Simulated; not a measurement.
# F2Br6, r2SCAN: a self-consistent calculation at fixed positions

Program: an electronic-structure code (development build), plane waves with its own PAW datasets. The cell is a known structure type with other elements put in, at an estimated volume, with no exact symmetry. It was generated, and needn't be a real material.

## Input

Lengths are in Å, energies in eV and positions fractional. Keys for the starting density, mixing and convergence are left out.

```yaml
crystal:
  lattice:
    - [3.78007204, 6.44587033, -0.09340224]
    - [-3.73849349, 6.42186501, -0.18637747]
    - [0.05146068, -0.08940618, 4.12724264]
  atoms:
    - { symbol: F, position: [0.320472, 0.32734, 0.219448] }
    - { symbol: F, position: [0.666778, 0.662188, 0.722511] }
    - { symbol: Br, position: [0.3661, 0.891646, 0.256316] }
    - { symbol: Br, position: [0.076708, 0.289811, 0.710293] }
    - { symbol: Br, position: [0.729943, 0.354459, 0.26376] }
    - { symbol: Br, position: [0.622331, 0.119531, 0.760323] }
    - { symbol: Br, position: [0.912643, 0.677245, 0.260186] }
    - { symbol: Br, position: [0.275791, 0.613313, 0.757124] }
kpoints:
  mp_grid: { grid: [3, 3, 5], shift: [0.5, 0.0, 0.5] }
magnetization:
  spin_polarized: false
scf:
  occupations: { method: fermi_dirac, width: 0.0256 }
  lower_state_search: "off"
hamiltonian:
  pseudopotentials: { kind: paw }
  xc: r2scan
basis:
  ecutwfc: 500
```

## Result

- Free energy: -18366.7192 eV per cell, -2295.8399 eV per atom (its zero depends on the PAW datasets)
- Energy extrapolated to zero smearing: -18366.7037 eV per cell
- Valence electrons: 56
- k-points at the start of the run: 23
- Spin: not polarised

Electrons near each atom are the smooth valence density's integral over a sphere (radii in Å: F 0.96, Br 1.40). The spheres may overlap, only waves up to 11 Å⁻¹ are summed, and the values aren't ionic charges.

| Atom | Electrons |
|---|---|
| F 1 | 6.53 |
| F 2 | 6.53 |
| Br 3 | 5.68 |
| Br 4 | 5.68 |
| Br 5 | 5.68 |
| Br 6 | 5.70 |
| Br 7 | 5.67 |
| Br 8 | 5.67 |

Long-wave Fourier components of the smooth valence density, as its integral over the cell times exp(-iG·r), in electrons:

| h k l | d, Å | Re | Im |
|---|---|---|---|
| 1 0 0 | 6.510 | -5.86 | -0.20 |
| 0 1 0 | 6.469 | -9.72 | -1.68 |
| 1 1 0 | 6.429 | -7.12 | -0.93 |
| 0 0 1 | 4.123 | -1.24 | -0.09 |
| 1 -1 0 | 3.758 | 1.05 | 0.05 |
| 2 1 0 | 3.735 | 2.79 | 0.10 |
| 1 2 0 | 3.712 | 6.89 | -0.87 |
| 0 1 -1 | 3.548 | 4.51 | -0.78 |
| 1 1 -1 | 3.542 | -2.64 | 1.83 |
| 1 0 -1 | 3.484 | 4.10 | -1.05 |
| 1 0 1 | 3.483 | -5.99 | -2.46 |
| 0 1 1 | 3.411 | -3.75 | -1.45 |
| 1 1 1 | 3.404 | 3.58 | 3.85 |
| 2 0 0 | 3.255 | -9.43 | -0.09 |

This state isn't known to be the ground state.
